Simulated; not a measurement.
# N4C2OH8, r2SCAN: a self-consistent calculation at fixed positions

Program: an electronic-structure code (development build), plane waves with its own PAW datasets. The system is an isolated atom, molecule or cluster in a periodic box.

## Input

Lengths are in Å, energies in eV and positions fractional. Keys for the starting density, mixing and convergence are left out.

```yaml
crystal:
  lattice:
    - [13.411466, 0.0, 0.0]
    - [0.0, 14.123417, 0.0]
    - [0.0, 0.0, 14.682225]
  atoms:
    - { symbol: "N", position: [0.483568063, 0.488956932, 0.46236705] }
    - { symbol: "N", position: [0.557631103, 0.417801198, 0.448881258] }
    - { symbol: C, position: [0.534024294, 0.580948514, 0.447266143] }
    - { symbol: O, position: [0.467490903, 0.643968682, 0.40228433] }
    - { symbol: C, position: [0.455358595, 0.49120615, 0.55811802] }
    - { symbol: "N", position: [0.489586343, 0.580788392, 0.600655955] }
    - { symbol: "N", position: [0.55783235, 0.620818398, 0.539379188] }
    - { symbol: H, position: [0.522440355, 0.356031318, 0.465565588] }
    - { symbol: H, position: [0.611768654, 0.428440335, 0.496880826] }
    - { symbol: H, position: [0.600670843, 0.572941848, 0.408899845] }
    - { symbol: H, position: [0.455553845, 0.616483439, 0.342480696] }
    - { symbol: H, position: [0.485778147, 0.43330131, 0.594745201] }
    - { symbol: H, position: [0.374931333, 0.487430046, 0.563065941] }
    - { symbol: H, position: [0.526624908, 0.561287041, 0.657519304] }
    - { symbol: H, position: [0.625068667, 0.594292476, 0.554380082] }
kpoints:
  mp_grid: { grid: [1, 1, 1], shift: [0.0, 0.0, 0.0] }
magnetization:
  spin_polarized: false
scf:
  occupations: { method: fermi_dirac }
  lower_state_search: "off"
hamiltonian:
  pseudopotentials: { kind: paw }
  xc: r2scan
basis:
  ecutwfc: 500
```

## Result

- Free energy: -2736.1259 eV per cell, -182.4084 eV per atom (its zero depends on the PAW datasets)
- Energy extrapolated to zero smearing: -2736.1259 eV per cell
- Valence electrons: 42
- k-points at the start of the run: 1
- Spin: not polarised

Electrons near each atom are the smooth valence density's integral over a sphere (radii in Å: N 1.02, C 1.06, O 0.95, H 0.66). The spheres may overlap, only waves up to 11 Å⁻¹ are summed, and the values aren't ionic charges.

| Atom | Electrons |
|---|---|
| N 1 | 5.56 |
| N 2 | 5.52 |
| C 3 | 4.92 |
| O 4 | 5.98 |
| C 5 | 4.87 |
| N 6 | 5.58 |
| N 7 | 5.56 |
| H 8 | 0.97 |
| H 9 | 0.98 |
| H 10 | 0.93 |
| H 11 | 1.04 |
| H 12 | 0.94 |
| H 13 | 0.91 |
| H 14 | 0.99 |
| H 15 | 1.02 |

Long-wave Fourier components of the smooth valence density, as its integral over the cell times exp(-iG·r), in electrons:

| h k l | d, Å | Re | Im |
|---|---|---|---|
| 0 0 1 | 14.682 | -36.9 | -1.50 |
| 0 1 0 | 14.123 | -34.5 | 9.85 |
| 1 0 0 | 13.412 | -39.0 | 2.18 |
| 0 1 1 | 10.179 | 30.9 | -7.57 |
| 0 1 -1 | 10.179 | 29.9 | -8.27 |
| 1 0 1 | 9.902 | 34.5 | -0.85 |
| 1 0 -1 | 9.902 | 33.8 | -3.76 |
| 1 1 0 | 9.725 | 32.1 | -10.9 |
| 1 -1 0 | 9.725 | 31.8 | 7.70 |
| 1 1 1 | 8.108 | -29.2 | 7.70 |
| 1 1 -1 | 8.108 | -26.9 | 10.6 |
| 1 -1 1 | 8.108 | -28.2 | -5.03 |
| 1 -1 -1 | 8.108 | -28.1 | -6.55 |
| 0 0 2 | 7.341 | 24.0 | 2.78 |

This state isn't known to be the ground state.
